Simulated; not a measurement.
# Mn2Sn2O6, PBE: a self-consistent calculation at fixed positions

Program: an electronic-structure code (development build), plane waves with its own PAW datasets. The cell is strained, with displaced atoms. It was generated, and needn't be a real material.

## Input

Lengths are in Å, energies in eV and positions fractional. Keys for the starting density, mixing and convergence are left out.

```yaml
crystal:
  lattice:
    - [0.043692, -2.98019, 4.242068]
    - [2.464962, -1.719979, -4.243675]
    - [3.248396, 1.696914, 4.284606]
  atoms:
    - { symbol: Mn, position: [0.646479, 0.365329, 0.090795] }
    - { symbol: Mn, position: [0.363731, 0.638837, 0.915691] }
    - { symbol: Sn, position: [0.851677, 0.141185, 0.451066] }
    - { symbol: Sn, position: [0.150841, 0.851755, 0.550193] }
    - { symbol: O, position: [0.035305, 0.552959, 0.740215] }
    - { symbol: O, position: [0.444896, 0.226004, 0.743831] }
    - { symbol: O, position: [0.778221, 0.961613, 0.743525] }
    - { symbol: O, position: [0.958782, 0.454745, 0.259244] }
    - { symbol: O, position: [0.558951, 0.763548, 0.260849] }
    - { symbol: O, position: [0.226624, 0.03419, 0.254863] }
kpoints:
  mp_grid: { grid: [4, 4, 4], shift: [0.5, 0.5, 0.5] }
magnetization:
  spin_polarized: false
scf:
  occupations: { method: fermi_dirac }
  lower_state_search: "off"
hamiltonian:
  pseudopotentials: { kind: paw }
  xc: pbe
basis:
  ecutwfc: 420
```

## Result

- Free energy: -23245.2939 eV per cell, -2324.5294 eV per atom (its zero depends on the PAW datasets)
- Energy extrapolated to zero smearing: -23245.0978 eV per cell
- Valence electrons: 94
- k-points at the start of the run: 32
- Spin: not polarised

Electrons near each atom are the smooth valence density's integral over a sphere (radii in Å: Mn 1.40, Sn 1.40, O 0.95). The spheres may overlap, only waves up to 11 Å⁻¹ are summed, and the values aren't ionic charges.

| Atom | Electrons |
|---|---|
| Mn 1 | 14.45 |
| Mn 2 | 14.33 |
| Sn 3 | 12.92 |
| Sn 4 | 12.99 |
| O 5 | 5.73 |
| O 6 | 5.72 |
| O 7 | 5.77 |
| O 8 | 5.72 |
| O 9 | 5.73 |
| O 10 | 5.76 |

Long-wave Fourier components of the smooth valence density, as its integral over the cell times exp(-iG·r), in electrons:

| h k l | d, Å | Re | Im |
|---|---|---|---|
| 0 0 1 | 4.801 | -0.53 | -0.34 |
| 0 1 0 | 4.376 | -1.99 | 0.92 |
| 1 0 0 | 4.345 | -1.33 | 0.68 |
| 1 -1 1 | 4.254 | -3.39 | -0.05 |
| 1 0 1 | 3.866 | -13.3 | 0.26 |
| 0 1 -1 | 3.849 | -14.8 | -0.76 |
| 1 -1 0 | 3.795 | -13.1 | -0.42 |
| 0 1 1 | 2.843 | -27.7 | 0.58 |
| 1 0 -1 | 2.819 | -27.9 | 0.04 |
| 1 -1 2 | 2.797 | -28.1 | 2.25 |
| 1 1 0 | 2.664 | 22.5 | -0.70 |
| 1 -2 1 | 2.599 | 21.5 | -1.15 |
| 2 -1 1 | 2.591 | 21.7 | -1.39 |
| 1 0 2 | 2.443 | 5.99 | -1.00 |

This state isn't known to be the ground state.
